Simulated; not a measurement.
# Co2N5H4PtMn3, a composed functional: a self-consistent calculation at fixed positions

Program: an electronic-structure code (development build), plane waves with its own PAW datasets. The cell is a stack of two films. It was generated, and needn't be a real material.

## Input

Lengths are in Å, energies in eV and positions fractional. Keys for the starting density, mixing and convergence are left out.

```yaml
crystal:
  lattice:
    - [3.669973, 0.002784, 0.000278]
    - [0.003358, 4.428669, 0.001031]
    - [0.000776, 0.002387, 10.24865]
  atoms:
    - { symbol: Co, position: [0.451799, 0.495101, 0.041388] }
    - { symbol: Co, position: [0.928881, 0.487591, 0.314959] }
    - { symbol: "N", position: [0.917089, 0.715896, 0.13239] }
    - { symbol: "N", position: [0.417475, 0.709236, 0.403336] }
    - { symbol: "N", position: [0.42531, 0.259672, 0.227261] }
    - { symbol: "N", position: [0.936181, 0.267546, 0.498249] }
    - { symbol: H, position: [0.92608, 0.908739, 0.136281] }
    - { symbol: H, position: [0.426104, 0.922432, 0.406618] }
    - { symbol: H, position: [0.424589, 0.06273, 0.228957] }
    - { symbol: H, position: [0.909895, 0.060188, 0.491327] }
    - { symbol: Pt, position: [0.896, 0.678362, 0.652852] }
    - { symbol: Mn, position: [0.405146, 0.678003, 0.856584] }
    - { symbol: Mn, position: [0.393267, 0.17344, 0.656345] }
    - { symbol: Mn, position: [0.897875, 0.184858, 0.855248] }
    - { symbol: "N", position: [0.387808, 0.180553, 0.856613] }
kpoints:
  mp_grid: { grid: [5, 4, 2], shift: [0.5, 0.0, 0.5] }
magnetization:
  spin_polarized: false
scf:
  occupations: { method: fermi_dirac }
  lower_state_search: "off"
hamiltonian:
  pseudopotentials: { kind: paw }
  xc: { exchange: { slater: 0.64, pbe: 0.36 }, correlation: pbesol }
basis:
  ecutwfc: 420
```

## Result

- Free energy: -35912.6347 eV per cell, -2394.1756 eV per atom (its zero depends on the PAW datasets)
- Energy extrapolated to zero smearing: -35912.3136 eV per cell
- Valence electrons: 126
- k-points at the start of the run: 20
- Spin: not polarised

Electrons near each atom are the smooth valence density's integral over a sphere (radii in Å: Co 1.39, N 1.02, H 0.66, Pt 1.40, Mn 1.40). The spheres may overlap, only waves up to 11 Å⁻¹ are summed, and the values aren't ionic charges.

| Atom | Electrons |
|---|---|
| Co 1 | 16.55 |
| Co 2 | 16.31 |
| N 3 | 4.92 |
| N 4 | 4.75 |
| N 5 | 4.92 |
| N 6 | 4.86 |
| H 7 | 1.31 |
| H 8 | 1.10 |
| H 9 | 1.27 |
| H 10 | 1.14 |
| Pt 11 | 16.66 |
| Mn 12 | 14.58 |
| Mn 13 | 14.24 |
| Mn 14 | 15.07 |
| N 15 | 4.94 |

Long-wave Fourier components of the smooth valence density, as its integral over the cell times exp(-iG·r), in electrons:

| h k l | d, Å | Re | Im |
|---|---|---|---|
| 0 0 1 | 10.249 | 6.48 | 19.7 |
| 0 0 2 | 5.124 | -13.0 | 5.36 |
| 0 1 0 | 4.429 | -28.2 | -3.81 |
| 0 1 1 | 4.066 | -4.99 | 17.2 |
| 0 1 -1 | 4.065 | -9.22 | -17.5 |
| 1 0 0 | 3.670 | -2.84 | 0.17 |
| 1 0 1 | 3.455 | -14.6 | -12.9 |
| 1 0 -1 | 3.455 | -22.4 | -0.28 |
| 0 0 3 | 3.416 | 12.4 | 7.89 |
| 0 1 2 | 3.352 | 0.96 | 0.28 |
| 0 1 -2 | 3.350 | -7.55 | 4.34 |
| 1 0 2 | 2.984 | -12.8 | 1.29 |
| 1 0 -2 | 2.983 | -11.4 | -9.29 |
| 1 1 0 | 2.828 | -3.03 | -1.97 |

This state isn't known to be the ground state.
